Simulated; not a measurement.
# F4S4Hg6, r2SCAN: a self-consistent calculation at fixed positions

Program: an electronic-structure code (development build), plane waves with its own PAW datasets. The cell is a slab in vacuum. It was generated, and needn't be a real material.

## Input

Lengths are in Å, energies in eV and positions fractional. Keys for the starting density, mixing and convergence are left out.

```yaml
crystal:
  lattice:
    - [7.110736, 0.0, 0.0]
    - [-0.010355, 11.940316, 0.0]
    - [0.0, 0.0, 10.719792]
  atoms:
    - { symbol: F, position: [0.20325, 0.638628, 0.276406] }
    - { symbol: F, position: [0.195429, 0.178777, 0.202318] }
    - { symbol: F, position: [0.541855, 0.355492, 0.041991] }
    - { symbol: F, position: [0.647976, 0.893935, 0.070227] }
    - { symbol: S, position: [0.701411, 0.139047, 0.273857] }
    - { symbol: S, position: [0.04278, 0.433075, 0.04256] }
    - { symbol: S, position: [0.707036, 0.607055, 0.198024] }
    - { symbol: S, position: [0.140927, 0.894541, 0.068297] }
    - { symbol: Hg, position: [0.508424, 0.10023, 0.092024] }
    - { symbol: Hg, position: [0.291621, 0.431413, 0.204703] }
    - { symbol: Hg, position: [0.951339, 0.016554, 0.195694] }
    - { symbol: Hg, position: [0.51049, 0.764128, 0.254878] }
    - { symbol: Hg, position: [0.854234, 0.308691, 0.174277] }
    - { symbol: Hg, position: [0.949826, 0.730414, 0.125385] }
kpoints:
  mp_grid: { grid: [3, 2, 1], shift: [0.0, 0.5, 0.0] }
magnetization:
  spin_polarized: false
scf:
  occupations: { method: fermi_dirac }
hamiltonian:
  pseudopotentials: { kind: paw }
  xc: r2scan
basis:
  ecutwfc: 500
```

## Result

- Free energy: -89822.1499 eV per cell, -6415.8678 eV per atom (its zero depends on the PAW datasets)
- Energy extrapolated to zero smearing: -89822.1357 eV per cell
- Valence electrons: 172
- k-points at the start of the run: 3
- Spin: not polarised

Electrons near each atom are the smooth valence density's integral over a sphere (radii in Å: F 0.96, S 1.32, Hg 1.40). The spheres may overlap, only waves up to 11 Å⁻¹ are summed, and the values aren't ionic charges.

| Atom | Electrons |
|---|---|
| F 1 | 6.61 |
| F 2 | 6.61 |
| F 3 | 6.59 |
| F 4 | 6.60 |
| S 5 | 5.25 |
| S 6 | 5.10 |
| S 7 | 5.18 |
| S 8 | 5.19 |
| Hg 9 | 18.30 |
| Hg 10 | 18.30 |
| Hg 11 | 18.53 |
| Hg 12 | 18.37 |
| Hg 13 | 18.47 |
| Hg 14 | 18.51 |

Long-wave Fourier components of the smooth valence density, as its integral over the cell times exp(-iG·r), in electrons:

| h k l | d, Å | Re | Im |
|---|---|---|---|
| 0 1 0 | 11.940 | 7.65 | -2.70 |
| 0 0 1 | 10.720 | 75.0 | -129 |
| 0 1 1 | 7.977 | 9.40 | -12.0 |
| 0 1 -1 | 7.977 | 8.31 | -5.88 |
| 1 0 0 | 7.111 | 3.77 | 8.90 |
| 1 -1 0 | 6.112 | -1.96 | 15.8 |
| 1 1 0 | 6.107 | -1.96 | 19.8 |
| 0 2 0 | 5.970 | -14.1 | 3.60 |
| 1 0 1 | 5.926 | 8.21 | 3.53 |
| 1 0 -1 | 5.926 | 0.29 | 16.2 |
| 0 0 2 | 5.360 | -50.1 | -82.3 |
| 1 -1 1 | 5.309 | 19.8 | -18.8 |
| 1 -1 -1 | 5.309 | -28.5 | -10.6 |
| 1 1 1 | 5.306 | -2.71 | 14.0 |

This state isn't known to be the ground state.
